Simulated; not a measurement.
# Cs2O4Cu6, r2SCAN: a self-consistent calculation at fixed positions

Program: an electronic-structure code (development build), plane waves with its own PAW datasets. The cell matches entry 1534985 of the Crystallography Open Database, at 0.964 times its volume per atom.

## Input

Lengths are in Å, energies in eV and positions fractional. Keys for the starting density, mixing and convergence are left out.

```yaml
crystal:
  lattice:
    - [10.37169381, 0.0, 0.0]
    - [-2.59292345, 4.49107183, 0.0]
    - [0.0, 0.0, 5.37550073]
  atoms:
    - { symbol: Cs, position: [0.0, 0.0, 0.5] }
    - { symbol: Cs, position: [0.5, 0.0, 0.5] }
    - { symbol: O, position: [0.16665, 0.6667, 0.19] }
    - { symbol: O, position: [0.66665, 0.6667, 0.19] }
    - { symbol: O, position: [0.33335, 0.3333, 0.81] }
    - { symbol: O, position: [0.83335, 0.3333, 0.81] }
    - { symbol: Cu, position: [0.25, 0.5, 0.0] }
    - { symbol: Cu, position: [0.75, 0.5, 0.0] }
    - { symbol: Cu, position: [0.25, 0.0, 0.0] }
    - { symbol: Cu, position: [0.75, 0.0, 0.0] }
    - { symbol: Cu, position: [0.0, 0.5, 0.0] }
    - { symbol: Cu, position: [0.5, 0.5, 0.0] }
kpoints:
  mp_grid: { grid: [2, 4, 4], shift: [0.0, 0.0, 0.0] }
magnetization:
  spin_polarized: true
scf:
  occupations: { method: fermi_dirac }
hamiltonian:
  pseudopotentials: { kind: paw }
  xc: r2scan
basis:
  ecutwfc: 500
```

## Result

- Free energy: -53432.9563 eV per cell, -4452.7464 eV per atom (its zero depends on the PAW datasets)
- Energy extrapolated to zero smearing: -53432.9562 eV per cell
- Valence electrons: 156
- k-points at the start of the run: 20
- Spin: collinear, with every site's spin moment under 0.01 μB

Electrons near each atom are the smooth valence density's integral over a sphere (radii in Å: Cs 1.40, O 0.95, Cu 1.40). The spheres may overlap, only waves up to 11 Å⁻¹ are summed, and the values aren't ionic charges.

| Atom | Electrons |
|---|---|
| Cs 1 | 6.73 |
| Cs 2 | 6.73 |
| O 3 | 5.76 |
| O 4 | 5.76 |
| O 5 | 5.76 |
| O 6 | 5.76 |
| Cu 7 | 19.30 |
| Cu 8 | 19.30 |
| Cu 9 | 19.30 |
| Cu 10 | 19.30 |
| Cu 11 | 19.30 |
| Cu 12 | 19.30 |

Long-wave Fourier components of the smooth valence density, as its integral over the cell times exp(-iG·r), in electrons:

| h k l | d, Å | Re | Im |
|---|---|---|---|
| 0 0 1 | 5.375 | 99.5 | 0.00 |
| 2 0 0 | 4.491 | -33.4 | 0.00 |
| 2 -1 0 | 4.491 | -33.5 | 0.00 |
| 0 1 0 | 4.491 | -33.4 | 0.00 |
| 2 0 1 | 3.446 | -57.4 | 0.00 |
| 2 0 -1 | 3.446 | -26.2 | 0.00 |
| 2 -1 1 | 3.446 | -26.3 | 0.00 |
| 2 -1 -1 | 3.446 | -57.4 | 0.00 |
| 0 1 1 | 3.446 | -26.2 | 0.00 |
| 0 1 -1 | 3.446 | -57.4 | 0.00 |
| 0 0 2 | 2.688 | 75.2 | 0.00 |
| 4 -1 0 | 2.593 | -6.98 | 0.00 |
| 2 1 0 | 2.593 | -6.98 | 0.00 |
| 2 -2 0 | 2.593 | -6.98 | 0.00 |

This state isn't known to be the ground state.
